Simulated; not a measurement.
# YAg2, PBE: a self-consistent calculation at fixed positions

Program: an electronic-structure code (development build), plane waves with its own PAW datasets. The cell is a known structure type with other elements put in, at an estimated volume. It was generated, and needn't be a real material.

## Input

Lengths are in Å, energies in eV and positions fractional. Keys for the starting density, mixing and convergence are left out.

```yaml
crystal:
  lattice:
    - [2.28455, 3.956956, 0.0]
    - [-2.28455, 3.956956, 0.0]
    - [0.0, 0.0, 3.607185]
  atoms:
    - { symbol: "Y", position: [0.0, 0.0, 0.0] }
    - { symbol: Ag, position: [0.3333, 0.3334, 0.5] }
    - { symbol: Ag, position: [0.6666, 0.6667, 0.5] }
kpoints:
  mp_grid: { grid: [5, 5, 5], shift: [0.0, 0.0, 0.5] }
magnetization:
  spin_polarized: false
scf:
  occupations: { method: methfessel_paxton, width: 0.2655 }
  lower_state_search: "off"
hamiltonian:
  pseudopotentials: { kind: paw }
  xc: pbe
basis:
  ecutwfc: 420
```

## Result

- Free energy: -19030.5395 eV per cell, -6343.5132 eV per atom (its zero depends on the PAW datasets)
- Energy extrapolated to zero smearing: -19030.5386 eV per cell
- Valence electrons: 49
- k-points at the start of the run: 27
- Spin: not polarised

Electrons near each atom are the smooth valence density's integral over a sphere (radii in Å: Y 1.40, Ag 1.40). The spheres may overlap, only waves up to 11 Å⁻¹ are summed, and the values aren't ionic charges.

| Atom | Electrons |
|---|---|
| Y 1 | 8.78 |
| Ag 2 | 18.23 |
| Ag 3 | 18.23 |

Long-wave Fourier components of the smooth valence density, as the integral over the cell of the density times exp(-iG·r), in electrons:

| h k l | d, Å | Re | Im |
|---|---|---|---|
| 0 1 0 | 3.957 | -8.06 | 0.00 |
| 1 0 0 | 3.957 | -8.06 | 0.00 |
| 1 1 0 | 3.957 | -8.05 | 0.00 |
| 0 0 1 | 3.607 | -22.2 | 0.00 |
| 0 1 1 | 2.666 | 15.9 | 0.00 |
| 0 1 -1 | 2.666 | 15.9 | 0.00 |
| 1 0 1 | 2.666 | 15.9 | 0.00 |
| 1 0 -1 | 2.666 | 15.9 | 0.00 |
| 1 1 1 | 2.666 | 15.9 | 0.00 |
| 1 1 -1 | 2.666 | 15.9 | 0.00 |
| 1 -1 0 | 2.285 | 23.2 | 0.01 |
| 1 2 0 | 2.284 | 23.2 | -0.01 |
| 2 1 0 | 2.284 | 23.2 | 0.01 |
| 0 2 0 | 1.978 | -5.41 | 0.01 |

This state isn't known to be the ground state.
